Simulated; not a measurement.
# Li3Bi, r2SCAN: a self-consistent calculation at fixed positions

Program: an electronic-structure code (development build), plane waves with its own PAW datasets. The system is an isolated atom, molecule or cluster in a periodic box.

## Input

Lengths are in Å, energies in eV and positions fractional. Keys for the starting density, mixing and convergence are left out.

```yaml
crystal:
  lattice:
    - [12.667562, 0.0, 0.0]
    - [0.0, 13.490255, 0.0]
    - [0.0, 0.0, 14.420836]
  atoms:
    - { symbol: Li, position: [0.603476605, 0.372341741, 0.651685589] }
    - { symbol: Li, position: [0.591109567, 0.446850657, 0.348314411] }
    - { symbol: Bi, position: [0.488707888, 0.446060369, 0.514994395] }
    - { symbol: Li, position: [0.396523395, 0.627658259, 0.558104324] }
kpoints:
  mp_grid: { grid: [1, 1, 1], shift: [0.0, 0.0, 0.0] }
magnetization:
  spin_polarized: false
scf:
  occupations: { method: fermi_dirac }
  lower_state_search: "off"
hamiltonian:
  pseudopotentials: { kind: paw }
  xc: r2scan
basis:
  ecutwfc: 500
```

## Result

- Free energy: -13024.0087 eV per cell, -3256.0022 eV per atom (its zero depends on the PAW datasets)
- Energy extrapolated to zero smearing: -13024.0052 eV per cell
- Valence electrons: 24
- k-points at the start of the run: 1
- Spin: not polarised

Electrons near each atom are the smooth valence density's integral over a sphere (radii in Å: Li 1.40, Bi 1.40). The spheres may overlap, only waves up to 11 Å⁻¹ are summed, and the values aren't ionic charges.

| Atom | Electrons |
|---|---|
| Li 1 | 2.36 |
| Li 2 | 2.32 |
| Bi 3 | 12.89 |
| Li 4 | 2.29 |

Long-wave Fourier components of the smooth valence density, as its integral over the cell times exp(-iG·r), in electrons:

| h k l | d, Å | Re | Im |
|---|---|---|---|
| 0 0 1 | 14.421 | -20.9 | 2.37 |
| 0 1 0 | 13.490 | -20.6 | -5.86 |
| 1 0 0 | 12.668 | -21.5 | 0.37 |
| 0 1 1 | 9.852 | 18.7 | 3.26 |
| 0 1 -1 | 9.852 | 17.4 | 6.30 |
| 1 0 1 | 9.517 | 19.3 | -1.44 |
| 1 0 -1 | 9.517 | 18.5 | 2.59 |
| 1 1 0 | 9.235 | 20.5 | 5.11 |
| 1 -1 0 | 9.235 | 16.5 | -5.76 |
| 1 1 1 | 7.777 | -18.9 | -2.92 |
| 1 1 -1 | 7.777 | -16.7 | -7.06 |
| 1 -1 1 | 7.777 | -15.1 | 4.69 |
| 1 -1 -1 | 7.777 | -15.0 | 3.50 |
| 0 0 2 | 7.210 | 14.1 | -4.08 |

This state isn't known to be the ground state.
